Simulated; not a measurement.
# N2H6B6, a composed functional: a self-consistent calculation at fixed positions

Program: an electronic-structure code (development build), plane waves with its own PAW datasets. The cell is a known structure type with other elements put in, at an estimated volume. It was generated, and needn't be a real material.

## Input

Lengths are in Å, energies in eV and positions fractional. Keys for the starting density, mixing and convergence are left out.

```yaml
crystal:
  lattice:
    - [0.0, 3.914569, 3.914569]
    - [3.914569, 0.0, 3.914569]
    - [3.914569, 3.914569, 0.0]
  atoms:
    - { symbol: "N", position: [0.25, 0.25, 0.25] }
    - { symbol: "N", position: [0.75, 0.75, 0.75] }
    - { symbol: H, position: [0.7565, 0.2435, 0.2435] }
    - { symbol: H, position: [0.2435, 0.7565, 0.2435] }
    - { symbol: H, position: [0.2435, 0.7565, 0.7565] }
    - { symbol: H, position: [0.7565, 0.2435, 0.7565] }
    - { symbol: H, position: [0.2435, 0.2435, 0.7565] }
    - { symbol: H, position: [0.7565, 0.7565, 0.2435] }
    - { symbol: B, position: [0.8726, 0.1274, 0.1274] }
    - { symbol: B, position: [0.1274, 0.8726, 0.1274] }
    - { symbol: B, position: [0.1274, 0.8726, 0.8726] }
    - { symbol: B, position: [0.8726, 0.1274, 0.8726] }
    - { symbol: B, position: [0.1274, 0.1274, 0.8726] }
    - { symbol: B, position: [0.8726, 0.8726, 0.1274] }
kpoints:
  mp_grid: { grid: [4, 4, 4], shift: [0.0, 0.0, 0.0] }
magnetization:
  spin_polarized: false
scf:
  occupations: { method: fermi_dirac, width: 0.0354 }
  lower_state_search: "off"
hamiltonian:
  pseudopotentials: { kind: paw }
  xc:
    exchange: { pbe: { weight: 1.0, kappa: 0.564, mu: 0.1032 } }
    correlation: pbe
basis:
  ecutwfc: 420
```

## Result

- Free energy: -1709.0730 eV per cell, -122.0766 eV per atom (its zero depends on the PAW datasets)
- Energy extrapolated to zero smearing: -1709.0324 eV per cell
- Valence electrons: 34
- k-points at the start of the run: 8
- Spin: not polarised

Electrons near each atom are the smooth valence density's integral over a sphere (radii in Å: N 1.02, H 0.66, B 1.15). The spheres may overlap, only waves up to 11 Å⁻¹ are summed, and the values aren't ionic charges.

| Atom | Electrons |
|---|---|
| N 1 | 3.92 |
| N 2 | 3.92 |
| H 3 | 1.03 |
| H 4 | 1.03 |
| H 5 | 1.03 |
| H 6 | 1.03 |
| H 7 | 1.03 |
| H 8 | 1.03 |
| B 9 | 5.31 |
| B 10 | 5.31 |
| B 11 | 5.31 |
| B 12 | 5.31 |
| B 13 | 5.31 |
| B 14 | 5.31 |

Long-wave Fourier components of the smooth valence density, as its integral over the cell times exp(-iG·r), in electrons:

| h k l | d, Å | Re | Im |
|---|---|---|---|
| 0 0 1 | 4.520 | 9.39 | 0.00 |
| 0 1 0 | 4.520 | 9.39 | 0.00 |
| 1 0 0 | 4.520 | 9.39 | 0.00 |
| 1 1 1 | 4.520 | 9.39 | 0.00 |
| 0 1 1 | 3.915 | 2.13 | 0.00 |
| 1 0 1 | 3.915 | 2.13 | 0.00 |
| 1 1 0 | 3.915 | 2.13 | 0.00 |
| 0 1 -1 | 2.768 | 6.91 | 0.00 |
| 1 0 -1 | 2.768 | 6.91 | 0.00 |
| 1 1 2 | 2.768 | 6.91 | 0.00 |
| 1 2 1 | 2.768 | 6.91 | 0.00 |
| 1 -1 0 | 2.768 | 6.91 | 0.00 |
| 2 1 1 | 2.768 | 6.91 | 0.00 |
| 0 1 2 | 2.361 | 1.44 | 0.00 |

This state isn't known to be the ground state.
